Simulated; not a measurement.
# O2S2La2Ag2, BLYP: a self-consistent calculation at fixed positions

Program: an electronic-structure code (development build), plane waves with its own PAW datasets. The cell is a known structure type with other elements put in, at an estimated volume, with no exact symmetry. It was generated, and needn't be a real material.

## Input

Lengths are in Å, energies in eV and positions fractional. Keys for the starting density, mixing and convergence are left out.

```yaml
crystal:
  lattice:
    - [4.0216507, -0.04256764, 0.03151132]
    - [-0.04256764, 4.23215114, -0.01632275]
    - [0.06716182, -0.03479094, 8.73472022]
  atoms:
    - { symbol: O, position: [0.258942, 0.760331, 0.999205] }
    - { symbol: O, position: [0.748216, 0.234276, 0.001069] }
    - { symbol: S, position: [0.280633, 0.240647, 0.665388] }
    - { symbol: S, position: [0.71851, 0.7744, 0.336177] }
    - { symbol: La, position: [0.252637, 0.241641, 0.138973] }
    - { symbol: La, position: [0.763595, 0.739595, 0.835637] }
    - { symbol: Ag, position: [0.255672, 0.76554, 0.512535] }
    - { symbol: Ag, position: [0.73226, 0.247215, 0.506455] }
kpoints:
  mp_grid: { grid: [5, 4, 2], shift: [0.5, 0.5, 0.0] }
magnetization:
  spin_polarized: false
scf:
  occupations: { method: fermi_dirac }
  lower_state_search: "off"
hamiltonian:
  pseudopotentials: { kind: paw }
  xc: blyp
basis:
  ecutwfc: 420
```

## Result

- Free energy: -30711.2284 eV per cell, -3838.9035 eV per atom (its zero depends on the PAW datasets)
- Energy extrapolated to zero smearing: -30711.2284 eV per cell
- Valence electrons: 84
- k-points at the start of the run: 20
- Spin: not polarised

Electrons near each atom are the smooth valence density's integral over a sphere (radii in Å: O 0.95, S 1.32, La 1.40, Ag 1.40). The spheres may overlap, only waves up to 11 Å⁻¹ are summed, and the values aren't ionic charges.

| Atom | Electrons |
|---|---|
| O 1 | 5.67 |
| O 2 | 5.69 |
| S 3 | 5.58 |
| S 4 | 5.45 |
| La 5 | 8.24 |
| La 6 | 8.15 |
| Ag 7 | 18.31 |
| Ag 8 | 18.34 |

Long-wave Fourier components of the smooth valence density, as its integral over the cell times exp(-iG·r), in electrons:

| h k l | d, Å | Re | Im |
|---|---|---|---|
| 0 0 1 | 8.734 | -18.7 | 3.00 |
| 0 0 2 | 4.367 | 33.3 | -4.36 |
| 0 1 0 | 4.231 | 3.41 | -0.08 |
| 1 0 0 | 4.021 | -3.65 | -0.09 |
| 0 1 -1 | 3.819 | 2.15 | 0.07 |
| 0 1 1 | 3.797 | -4.56 | -1.39 |
| 1 0 1 | 3.674 | 0.55 | -0.34 |
| 1 0 -1 | 3.631 | 4.65 | -1.07 |
| 0 1 -2 | 3.050 | 13.7 | -0.90 |
| 0 1 2 | 3.027 | -9.50 | -1.74 |
| 1 0 2 | 2.981 | -14.6 | -0.56 |
| 1 -1 0 | 2.945 | -21.2 | -2.21 |
| 1 0 -2 | 2.935 | 10.7 | -1.55 |
| 0 0 3 | 2.911 | -17.4 | 2.57 |

This state isn't known to be the ground state.
